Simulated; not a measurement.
# SeRb2Cl6, a composed functional: a self-consistent calculation at fixed positions

Program: an electronic-structure code (development build), plane waves with its own PAW datasets. The cell is disordered. It was generated, and needn't be a real material.

## Input

Lengths are in Å, energies in eV and positions fractional. Keys for the starting density, mixing and convergence are left out.

```yaml
crystal:
  lattice:
    - [5.712806, -0.525302, 0.081657]
    - [0.535626, 6.568488, 0.487986]
    - [-0.133583, -0.103049, 6.720873]
  atoms:
    - { symbol: Se, position: [0.766303, 0.76022, 0.07782] }
    - { symbol: Rb, position: [0.175909, 0.13674, 0.96877] }
    - { symbol: Rb, position: [0.805795, 0.390258, 0.451968] }
    - { symbol: Cl, position: [0.300229, 0.136236, 0.455599] }
    - { symbol: Cl, position: [0.605149, 0.863775, 0.427206] }
    - { symbol: Cl, position: [0.498561, 0.643319, 0.777742] }
    - { symbol: Cl, position: [0.204649, 0.625694, 0.065209] }
    - { symbol: Cl, position: [0.013221, 0.833801, 0.598626] }
    - { symbol: Cl, position: [0.671228, 0.003855, 0.76547] }
kpoints:
  mp_grid: { grid: [3, 3, 3], shift: [0.5, 0.5, 0.0] }
magnetization:
  spin_polarized: false
scf:
  occupations: { method: fermi_dirac, width: 0.0106 }
  lower_state_search: "off"
hamiltonian:
  pseudopotentials: { kind: paw }
  xc: { exchange: slater, correlation: none }
basis:
  ecutwfc: 420
```

## Result

- Free energy: -17506.4466 eV per cell, -1945.1607 eV per atom (its zero depends on the PAW datasets)
- Energy extrapolated to zero smearing: -17506.4451 eV per cell
- Valence electrons: 76
- k-points at the start of the run: 14
- Spin: not polarised

Electrons near each atom are the smooth valence density's integral over a sphere (radii in Å: Se 1.40, Rb 1.40, Cl 1.28). The spheres may overlap, only waves up to 11 Å⁻¹ are summed, and the values aren't ionic charges.

| Atom | Electrons |
|---|---|
| Se 1 | 14.56 |
| Rb 2 | 7.42 |
| Rb 3 | 7.42 |
| Cl 4 | 6.08 |
| Cl 5 | 6.01 |
| Cl 6 | 6.06 |
| Cl 7 | 6.01 |
| Cl 8 | 6.05 |
| Cl 9 | 6.14 |

Long-wave Fourier components of the smooth valence density, as the integral over the cell of the density times exp(-iG·r), in electrons:

| h k l | d, Å | Re | Im |
|---|---|---|---|
| 0 0 1 | 6.712 | 3.86 | 1.27 |
| 0 1 0 | 6.597 | 9.04 | 18.3 |
| 1 0 0 | 5.737 | -0.49 | 11.1 |
| 0 1 1 | 4.845 | -1.10 | 16.2 |
| 0 1 -1 | 4.577 | -4.16 | 7.22 |
| 1 0 -1 | 4.369 | 0.25 | 2.62 |
| 1 0 1 | 4.353 | 5.60 | -4.35 |
| 1 -1 0 | 4.349 | 14.3 | 1.65 |
| 1 1 0 | 4.310 | -16.2 | -2.56 |
| 1 -1 -1 | 3.719 | 16.9 | 7.61 |
| 1 1 1 | 3.685 | -7.78 | 13.6 |
| 1 -1 1 | 3.584 | 9.01 | 5.69 |
| 1 1 -1 | 3.571 | -4.69 | -4.57 |
| 0 0 2 | 3.356 | 16.6 | -4.17 |

This state isn't known to be the ground state.
